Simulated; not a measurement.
# F6Cr, RPBE with spin-orbit coupling: a self-consistent calculation at fixed positions

Program: an electronic-structure code (development build), plane waves with its own PAW datasets. The cell is a crystal's, with a point defect. It was generated, and needn't be a real material.

## Input

Lengths are in Å, energies in eV and positions fractional. Keys for the starting density, mixing and convergence are left out.

```yaml
crystal:
  lattice:
    - [3.468564, 1.995192, 2.45587]
    - [-3.508114, 2.166175, 2.364745]
    - [0.1283, -4.089037, 2.345991]
  atoms:
    - { symbol: F, position: [0.243638, 0.900114, 0.259702] }
    - { symbol: F, position: [0.259506, 0.257516, 0.881704] }
    - { symbol: F, position: [0.905303, 0.252904, 0.250314] }
    - { symbol: F, position: [0.737936, 0.109037, 0.736113] }
    - { symbol: F, position: [0.105838, 0.742651, 0.741022] }
    - { symbol: F, position: [0.732784, 0.745999, 0.092909] }
    - { symbol: Cr, position: [0.98808, 0.999926, 0.002143] }
kpoints:
  mp_grid: { grid: [4, 4, 4], shift: [0.0, 0.5, 0.0] }
magnetization:
  noncollinear: true
  spin_orbit: true
scf:
  occupations: { method: fermi_dirac }
hamiltonian:
  pseudopotentials: { kind: paw_fr }
  xc: rpbe
basis:
  ecutwfc: 420
```

## Result

- Free energy: -8242.3375 eV per cell, -1177.4768 eV per atom (its zero depends on the PAW datasets)
- Energy extrapolated to zero smearing: -8242.3358 eV per cell
- Valence electrons: 56
- k-points at the start of the run: 32
- Spin: spinor wavefunctions, with every site's spin moment under 0.01 μB

Electrons near each atom are the smooth valence density's integral over a sphere (radii in Å: F 0.96, Cr 1.40). The spheres may overlap, only waves up to 11 Å⁻¹ are summed, and the values aren't ionic charges.

| Atom | Electrons |
|---|---|
| F 1 | 6.62 |
| F 2 | 6.59 |
| F 3 | 6.72 |
| F 4 | 6.61 |
| F 5 | 6.64 |
| F 6 | 6.63 |
| Cr 7 | 16.36 |

Long-wave Fourier components of the smooth valence density, as its integral over the cell times exp(-iG·r), in electrons:

| h k l | d, Å | Re | Im |
|---|---|---|---|
| 0 1 0 | 4.658 | 20.2 | -0.28 |
| 1 0 0 | 4.649 | 19.9 | 0.37 |
| 0 0 1 | 4.623 | 19.7 | 0.70 |
| 0 1 -1 | 3.618 | 6.34 | 0.97 |
| 1 -1 0 | 3.484 | 7.11 | 0.84 |
| 1 0 -1 | 3.466 | 6.44 | 2.21 |
| 1 1 0 | 3.126 | 11.0 | 0.65 |
| 1 0 1 | 3.118 | 10.5 | 0.37 |
| 0 1 1 | 3.024 | 10.6 | -0.24 |
| 1 -1 1 | 2.857 | 18.0 | 0.56 |
| 1 1 -1 | 2.853 | 17.7 | 1.01 |
| 1 -1 -1 | 2.714 | 16.7 | 1.64 |
| 1 1 1 | 2.388 | -15.9 | -0.64 |
| 0 2 0 | 2.329 | -8.36 | -0.18 |

This state isn't known to be the ground state.
